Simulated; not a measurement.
# Fe2O4H4, r2SCAN +U: a self-consistent calculation at fixed positions

Program: an electronic-structure code (development build), plane waves with its own PAW datasets. The cell is a known structure type with other elements put in, at an estimated volume. It was generated, and needn't be a real material.

## Input

Lengths are in Å, energies in eV and positions fractional. Keys for the starting density, mixing and convergence are left out.

```yaml
crystal:
  lattice:
    - [3.07366693, 0.0, 4.63248966]
    - [-1.53683346, 2.66187384, 0.0]
    - [3.07366693, 0.0, -4.63248966]
  atoms:
    - { symbol: Fe, position: [0.0, 0.0, 0.0], spin: 4.0 }
    - { symbol: Fe, position: [0.5, 0.0, 0.5], spin: 4.0 }
    - { symbol: O, position: [0.05695, 0.6667, 0.27635] }
    - { symbol: O, position: [0.55695, 0.6667, 0.77635] }
    - { symbol: O, position: [0.44305, 0.3333, 0.22365] }
    - { symbol: O, position: [0.94305, 0.3333, 0.72365] }
    - { symbol: H, position: [0.4687, 0.6431, 0.8882] }
    - { symbol: H, position: [0.9687, 0.6431, 0.3882] }
    - { symbol: H, position: [0.0313, 0.3569, 0.6118] }
    - { symbol: H, position: [0.5313, 0.3569, 0.1118] }
kpoints:
  mp_grid: { grid: [4, 7, 4], shift: [0.0, 0.0, 0.0] }
magnetization:
  spin_polarized: true
scf:
  occupations: { method: fermi_dirac }
hamiltonian:
  pseudopotentials: { kind: paw }
  xc: r2scan
  hubbard:
    projectors: all-electron-ortho-atomic
    sites: [{ species: Fe, l: d, u_eff: 6.04 }]
basis:
  ecutwfc: 500
```

## Result

- Free energy: -11308.0885 eV per cell, -1130.8088 eV per atom (its zero depends on the PAW datasets)
- Energy extrapolated to zero smearing: -11308.0885 eV per cell
- Valence electrons: 60
- k-points at the start of the run: 58
- Spin: collinear
- Total spin moment of the cell: about 8.0 μB

Electrons near each atom are the smooth valence density's integral over a sphere (radii in Å: Fe 1.40, O 0.95, H 0.66). The spheres may overlap, only waves up to 11 Å⁻¹ are summed, and the values aren't ionic charges. The spin moments are the program's own, from other spheres that don't overlap.

| Atom | Electrons | Spin moment, μB |
|---|---|---|
| Fe 1 | 15.82 | 3.48 |
| Fe 2 | 15.82 | 3.48 |
| O 3 | 6.01 | 0.04 |
| O 4 | 6.01 | 0.04 |
| O 5 | 6.01 | 0.04 |
| O 6 | 6.01 | 0.04 |
| H 7 | 1.15 | 0.00 |
| H 8 | 1.15 | 0.00 |
| H 9 | 1.15 | 0.00 |
| H 10 | 1.15 | 0.00 |

Long-wave Fourier components of the smooth valence density, as the integral over the cell of the density times exp(-iG·r), in electrons:

| h k l | d, Å | Re | Im |
|---|---|---|---|
| 1 0 -1 | 4.633 | 28.6 | 0.00 |
| 0 1 0 | 2.662 | 11.9 | 0.00 |
| 1 0 1 | 2.662 | 11.9 | 0.00 |
| 1 -1 1 | 2.662 | 12.4 | 0.00 |
| 2 0 -2 | 2.316 | 5.86 | 0.00 |
| 1 1 -1 | 2.308 | 5.58 | 0.00 |
| 1 -1 -1 | 2.308 | 31.8 | 0.00 |
| 0 0 2 | 2.308 | 5.58 | 0.00 |
| 2 0 0 | 2.308 | 31.8 | 0.00 |
| 0 1 -2 | 2.308 | 31.3 | 0.00 |
| 2 -1 0 | 2.308 | 4.86 | 0.00 |
| 2 1 -2 | 1.747 | 16.5 | 0.00 |
| 2 -1 -2 | 1.747 | 21.4 | 0.00 |
| 3 0 -1 | 1.747 | 21.4 | 0.00 |

This state isn't known to be the ground state.
